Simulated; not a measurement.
# Tl2Au2Se2S, PBE: a self-consistent calculation at fixed positions

Program: an electronic-structure code (development build), plane waves with its own PAW datasets. The cell is a crystal's, with a point defect. It was generated, and needn't be a real material.

## Input

Lengths are in Å, energies in eV and positions fractional. Keys for the starting density, mixing and convergence are left out.

```yaml
crystal:
  lattice:
    - [3.295775, 4.087037, 0.025593]
    - [3.205994, -4.013622, -0.02759]
    - [0.001984, -0.043207, -6.64273]
  atoms:
    - { symbol: Tl, position: [0.406, 0.632771, 0.714208] }
    - { symbol: Tl, position: [0.625826, 0.317433, 0.248018] }
    - { symbol: Au, position: [0.99619, 0.9938, 0.964627] }
    - { symbol: Au, position: [0.977026, 0.978319, 0.47138] }
    - { symbol: Se, position: [0.762757, 0.173744, 0.806276] }
    - { symbol: Se, position: [0.178219, 0.813015, 0.284717] }
    - { symbol: S, position: [0.943643, 0.474211, 0.981707] }
kpoints:
  mp_grid: { grid: [4, 4, 3], shift: [0.0, 0.0, 0.5] }
magnetization:
  spin_polarized: false
scf:
  occupations: { method: fermi_dirac }
  lower_state_search: "off"
hamiltonian:
  pseudopotentials: { kind: paw }
  xc: pbe
basis:
  ecutwfc: 420
```

## Result

- Free energy: -61020.5379 eV per cell, -8717.2197 eV per atom (its zero depends on the PAW datasets)
- Energy extrapolated to zero smearing: -61020.5041 eV per cell
- Valence electrons: 102
- k-points at the start of the run: 26
- Spin: not polarised

Electrons near each atom are the smooth valence density's integral over a sphere (radii in Å: Tl 1.40, Au 1.40, Se 1.40, S 1.32). The spheres may overlap, only waves up to 11 Å⁻¹ are summed, and the values aren't ionic charges.

| Atom | Electrons |
|---|---|
| Tl 1 | 11.18 |
| Tl 2 | 11.32 |
| Au 3 | 18.46 |
| Au 4 | 18.36 |
| Se 5 | 16.35 |
| Se 6 | 16.07 |
| S 7 | 5.78 |

Long-wave Fourier components of the smooth valence density, as its integral over the cell times exp(-iG·r), in electrons:

| h k l | d, Å | Re | Im |
|---|---|---|---|
| 0 0 1 | 6.642 | 4.36 | 0.34 |
| 1 0 0 | 5.126 | 27.3 | 7.06 |
| 0 1 0 | 5.015 | 27.7 | 0.82 |
| 1 0 -1 | 4.073 | 16.0 | 12.0 |
| 1 -1 0 | 4.049 | 3.95 | -3.20 |
| 1 0 1 | 4.043 | -7.45 | 3.31 |
| 0 1 1 | 4.019 | 6.27 | -11.2 |
| 0 1 -1 | 3.986 | -9.20 | -8.66 |
| 1 -1 -1 | 3.478 | 24.1 | -0.99 |
| 1 -1 1 | 3.438 | -34.4 | 3.85 |
| 0 0 2 | 3.321 | -7.51 | 19.7 |
| 1 1 0 | 3.250 | 57.9 | 8.67 |
| 1 1 1 | 2.920 | -1.08 | -2.69 |
| 1 1 -1 | 2.918 | -3.26 | -1.09 |

This state isn't known to be the ground state.
